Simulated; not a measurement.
# Sr4Al2N6, r2SCAN: a self-consistent calculation at fixed positions

Program: an electronic-structure code (development build), plane waves with its own PAW datasets. The cell is a known structure type with other elements put in, at an estimated volume. It was generated, and needn't be a real material.

## Input

Lengths are in Å, energies in eV and positions fractional. Keys for the starting density, mixing and convergence are left out.

```yaml
crystal:
  lattice:
    - [5.809407, 0.0, 0.0]
    - [2.610022, 5.45634, 0.0]
    - [2.531836, 1.016735, 6.190524]
  atoms:
    - { symbol: Sr, position: [0.34312, 0.05436, 0.80488] }
    - { symbol: Sr, position: [0.65688, 0.94564, 0.19512] }
    - { symbol: Sr, position: [0.08398, 0.68416, 0.67076] }
    - { symbol: Sr, position: [0.91602, 0.31584, 0.32924] }
    - { symbol: Al, position: [0.35986, 0.55818, 0.18368] }
    - { symbol: Al, position: [0.64014, 0.44182, 0.81632] }
    - { symbol: "N", position: [0.129, 0.8568, 0.2391] }
    - { symbol: "N", position: [0.871, 0.1432, 0.7609] }
    - { symbol: "N", position: [0.309, 0.4133, 0.9924] }
    - { symbol: "N", position: [0.691, 0.5867, 0.0076] }
    - { symbol: "N", position: [0.3997, 0.3369, 0.4122] }
    - { symbol: "N", position: [0.6003, 0.6631, 0.5878] }
kpoints:
  mp_grid: { grid: [4, 4, 3], shift: [0.0, 0.5, 0.5] }
magnetization:
  spin_polarized: false
scf:
  occupations: { method: methfessel_paxton, width: 0.0247 }
  lower_state_search: "off"
hamiltonian:
  pseudopotentials: { kind: paw }
  xc: r2scan
basis:
  ecutwfc: 500
```

## Result

- Free energy: -17617.1609 eV per cell, -1468.0967 eV per atom (its zero depends on the PAW datasets)
- Energy extrapolated to zero smearing: -17617.1607 eV per cell
- Valence electrons: 76
- k-points at the start of the run: 24
- Spin: not polarised

Electrons near each atom are the smooth valence density's integral over a sphere (radii in Å: Sr 1.40, Al 1.40, N 1.02). The spheres may overlap, only waves up to 11 Å⁻¹ are summed, and the values aren't ionic charges.

| Atom | Electrons |
|---|---|
| Sr 1 | 8.06 |
| Sr 2 | 8.06 |
| Sr 3 | 8.08 |
| Sr 4 | 8.08 |
| Al 5 | 4.16 |
| Al 6 | 4.16 |
| N 7 | 4.77 |
| N 8 | 4.77 |
| N 9 | 4.85 |
| N 10 | 4.85 |
| N 11 | 4.78 |
| N 12 | 4.78 |

Long-wave Fourier components of the smooth valence density, as its integral over the cell times exp(-iG·r), in electrons:

| h k l | d, Å | Re | Im |
|---|---|---|---|
| 0 0 1 | 6.191 | 1.39 | 0.00 |
| 0 1 0 | 5.384 | -2.18 | 0.00 |
| 1 0 0 | 5.022 | -1.92 | 0.00 |
| 1 1 1 | 4.694 | -1.62 | 0.00 |
| 1 0 1 | 4.595 | 0.36 | 0.00 |
| 1 1 0 | 4.594 | -0.20 | 0.00 |
| 0 1 1 | 4.434 | 0.05 | 0.00 |
| 0 1 -1 | 3.771 | 4.33 | 0.00 |
| 1 0 -1 | 3.448 | -8.33 | 0.00 |
| 1 1 2 | 3.235 | 1.28 | 0.00 |
| 1 -1 0 | 3.148 | 1.68 | 0.00 |
| 1 1 -1 | 3.138 | -4.68 | 0.00 |
| 0 0 2 | 3.095 | -10.1 | 0.00 |
| 1 0 2 | 3.053 | -5.98 | 0.00 |

This state isn't known to be the ground state.
